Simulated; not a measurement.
# Cs2Sb2O4, PBE: a self-consistent calculation at fixed positions

Program: an electronic-structure code (development build), plane waves with its own PAW datasets. The cell is strained, with displaced atoms. It was generated, and needn't be a real material.

## Input

Lengths are in Å, energies in eV and positions fractional. Keys for the starting density, mixing and convergence are left out.

```yaml
crystal:
  lattice:
    - [4.004487, 4.689275, 0.039038]
    - [4.028228, -4.708958, -0.027861]
    - [2.914892, -0.039567, -4.763674]
  atoms:
    - { symbol: Cs, position: [0.620736, 0.325963, 0.771569] }
    - { symbol: Cs, position: [0.369862, 0.660435, 0.235373] }
    - { symbol: Sb, position: [0.087318, 0.899042, 0.761117] }
    - { symbol: Sb, position: [0.928047, 0.077439, 0.253119] }
    - { symbol: O, position: [0.789789, 0.863629, 0.734314] }
    - { symbol: O, position: [0.104251, 0.195153, 0.821872] }
    - { symbol: O, position: [0.20577, 0.115816, 0.291947] }
    - { symbol: O, position: [0.88458, 0.810462, 0.176689] }
kpoints:
  mp_grid: { grid: [3, 3, 4], shift: [0.0, 0.0, 0.0] }
magnetization:
  spin_polarized: false
scf:
  occupations: { method: fermi_dirac }
  lower_state_search: "off"
hamiltonian:
  pseudopotentials: { kind: paw }
  xc: pbe
basis:
  ecutwfc: 420
```

## Result

- Free energy: -26580.6358 eV per cell, -3322.5795 eV per atom (its zero depends on the PAW datasets)
- Energy extrapolated to zero smearing: -26580.6358 eV per cell
- Valence electrons: 72
- k-points at the start of the run: 19
- Spin: not polarised

Electrons near each atom are the smooth valence density's integral over a sphere (radii in Å: Cs 1.40, Sb 1.40, O 0.95). The spheres may overlap, only waves up to 11 Å⁻¹ are summed, and the values aren't ionic charges.

| Atom | Electrons |
|---|---|
| Cs 1 | 6.71 |
| Cs 2 | 6.72 |
| Sb 3 | 13.63 |
| Sb 4 | 14.02 |
| O 5 | 5.73 |
| O 6 | 5.74 |
| O 7 | 5.81 |
| O 8 | 5.83 |

Long-wave Fourier components of the smooth valence density, as the integral over the cell of the density times exp(-iG·r), in electrons:

| h k l | d, Å | Re | Im |
|---|---|---|---|
| 1 0 0 | 5.548 | 24.4 | -0.91 |
| 0 1 0 | 5.532 | 26.5 | 1.67 |
| 0 0 1 | 4.767 | 4.67 | 0.14 |
| 0 1 1 | 4.756 | -1.07 | -0.14 |
| 1 0 1 | 4.701 | 2.05 | -0.02 |
| 1 -1 0 | 4.699 | 27.0 | -1.25 |
| 1 1 1 | 3.912 | -2.61 | 0.11 |
| 1 1 0 | 3.429 | 18.6 | 0.58 |
| 1 -1 -1 | 3.370 | -12.5 | 1.67 |
| 1 -1 1 | 3.324 | 16.6 | -2.24 |
| 1 0 -1 | 3.047 | 1.51 | 0.97 |
| 0 1 -1 | 3.027 | 3.29 | 1.76 |
| 0 2 1 | 3.018 | -27.9 | -2.45 |
| 2 0 1 | 2.995 | 26.6 | -1.09 |

This state isn't known to be the ground state.
